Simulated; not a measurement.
# I2Au6Pb2, r2SCAN: a self-consistent calculation at fixed positions

Program: an electronic-structure code (development build), plane waves with its own PAW datasets. The cell is a known structure type with other elements put in, at an estimated volume. It was generated, and needn't be a real material.

## Input

Lengths are in Å, energies in eV and positions fractional. Keys for the starting density, mixing and convergence are left out.

```yaml
crystal:
  lattice:
    - [3.287433, 5.693996, 0.0]
    - [-3.287433, 5.693996, 0.0]
    - [0.0, 0.0, 6.206798]
  atoms:
    - { symbol: I, position: [0.3333, 0.3334, 0.25] }
    - { symbol: I, position: [0.6666, 0.6667, 0.75] }
    - { symbol: Au, position: [0.33, 0.67, 0.0] }
    - { symbol: Au, position: [0.33, 0.0, 0.5] }
    - { symbol: Au, position: [0.0, 0.33, 0.0] }
    - { symbol: Au, position: [0.67, 0.33, 0.5] }
    - { symbol: Au, position: [0.67, 0.0, 0.0] }
    - { symbol: Au, position: [0.0, 0.67, 0.5] }
    - { symbol: Pb, position: [0.0, 0.0, 0.25] }
    - { symbol: Pb, position: [0.0, 0.0, 0.75] }
kpoints:
  mp_grid: { grid: [3, 3, 3], shift: [0.0, 0.0, 0.5] }
magnetization:
  spin_polarized: false
scf:
  occupations: { method: fermi_dirac, width: 0.1061 }
  lower_state_search: "off"
hamiltonian:
  pseudopotentials: { kind: paw }
  xc: r2scan
basis:
  ecutwfc: 500
```

## Result

- Free energy: -117871.9472 eV per cell, -11787.1947 eV per atom (its zero depends on the PAW datasets)
- Energy extrapolated to zero smearing: -117871.9003 eV per cell
- Valence electrons: 176
- k-points at the start of the run: 10
- Spin: not polarised

Electrons near each atom are the smooth valence density's integral over a sphere (radii in Å: I 1.40, Au 1.40, Pb 1.40). The spheres may overlap, only waves up to 11 Å⁻¹ are summed, and the values aren't ionic charges.

| Atom | Electrons |
|---|---|
| I 1 | 15.28 |
| I 2 | 15.28 |
| Au 3 | 18.03 |
| Au 4 | 18.03 |
| Au 5 | 18.03 |
| Au 6 | 18.03 |
| Au 7 | 18.03 |
| Au 8 | 18.03 |
| Pb 9 | 12.38 |
| Pb 10 | 12.38 |

Long-wave Fourier components of the smooth valence density, as its integral over the cell times exp(-iG·r), in electrons:

| h k l | d, Å | Re | Im |
|---|---|---|---|
| 0 1 0 | 5.694 | 9.80 | 0.00 |
| 1 0 0 | 5.694 | 9.80 | 0.00 |
| 1 1 0 | 5.694 | 9.81 | 0.00 |
| 0 1 1 | 4.196 | -21.8 | 0.01 |
| 0 1 -1 | 4.196 | 21.8 | -0.01 |
| 1 0 1 | 4.196 | -21.8 | -0.01 |
| 1 0 -1 | 4.196 | 21.8 | 0.01 |
| 1 1 1 | 4.196 | 21.8 | 0.00 |
| 1 1 -1 | 4.196 | -21.8 | 0.00 |
| 1 -1 0 | 3.287 | -0.05 | 0.01 |
| 1 2 0 | 3.287 | -0.05 | -0.01 |
| 2 1 0 | 3.287 | -0.05 | 0.01 |
| 0 0 2 | 3.103 | 36.4 | 0.00 |
| 1 -1 1 | 2.905 | 0.00 | 59.3 |

This state isn't known to be the ground state.
